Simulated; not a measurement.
# GdPd3Ga, a composed functional: a self-consistent calculation at fixed positions

Program: an electronic-structure code (development build), plane waves with its own PAW datasets. The cell is a known structure type with other elements put in, at an estimated volume. It was generated, and needn't be a real material.

## Input

Lengths are in Å, energies in eV and positions fractional. Keys for the starting density, mixing and convergence are left out.

```yaml
crystal:
  lattice:
    - [4.362916, 0.0, 0.0]
    - [0.0, 4.362916, 0.0]
    - [0.0, 0.0, 4.362916]
  atoms:
    - { symbol: Gd, position: [0.0, 0.0, 0.0] }
    - { symbol: Pd, position: [0.0, 0.5, 0.5] }
    - { symbol: Pd, position: [0.5, 0.0, 0.5] }
    - { symbol: Pd, position: [0.5, 0.5, 0.0] }
    - { symbol: Ga, position: [0.5, 0.5, 0.5] }
kpoints:
  mp_grid: { grid: [3, 3, 3], shift: [0, 0, 0] }
magnetization:
  spin_polarized: false
scf:
  occupations: { method: fermi_dirac }
hamiltonian:
  pseudopotentials: { kind: paw }
  xc:
    exchange: pbe
    correlation: pbe
    exx: { coeff: 0.285, omega: 0.267 }
basis:
  ecutwfc: 420
```

## Result

The hybrid ran on the mesh above. Its free energy and density were then corrected to a 4×4×4 mesh, by adding the change that a PBE run showed between the two meshes.

- Free energy: -34037.2673 eV per cell, -6807.4535 eV per atom (its zero depends on the PAW datasets)
- Valence electrons: 85
- Spin: not polarised

Electrons near each atom are the smooth valence density's integral over a sphere (radii in Å: Gd 1.40, Pd 1.40, Ga 1.40). The spheres may overlap, only waves up to 11 Å⁻¹ are summed, and the values aren't ionic charges.

| Atom | Electrons |
|---|---|
| Gd 1 | 15.99 |
| Pd 2 | 17.76 |
| Pd 3 | 17.76 |
| Pd 4 | 17.76 |
| Ga 5 | 14.00 |

Long-wave Fourier components of the smooth valence density, as its integral over the cell times exp(-iG·r), in electrons:

| h k l | d, Å | Re | Im |
|---|---|---|---|
| 0 0 1 | 4.363 | -11.7 | 0.00 |
| 0 1 0 | 4.363 | -11.7 | 0.00 |
| 1 0 0 | 4.363 | -11.7 | 0.00 |
| 0 1 1 | 3.085 | 8.12 | 0.00 |
| 0 1 -1 | 3.085 | 8.13 | 0.00 |
| 1 0 1 | 3.085 | 8.12 | 0.00 |
| 1 0 -1 | 3.085 | 8.13 | 0.00 |
| 1 1 0 | 3.085 | 8.13 | 0.00 |
| 1 -1 0 | 3.085 | 8.12 | 0.00 |
| 1 1 1 | 2.519 | 30.7 | 0.00 |
| 1 1 -1 | 2.519 | 30.7 | 0.00 |
| 1 -1 1 | 2.519 | 30.7 | 0.00 |
| 1 -1 -1 | 2.519 | 30.7 | 0.00 |
| 0 0 2 | 2.182 | 40.2 | 0.00 |

This state isn't known to be the ground state.
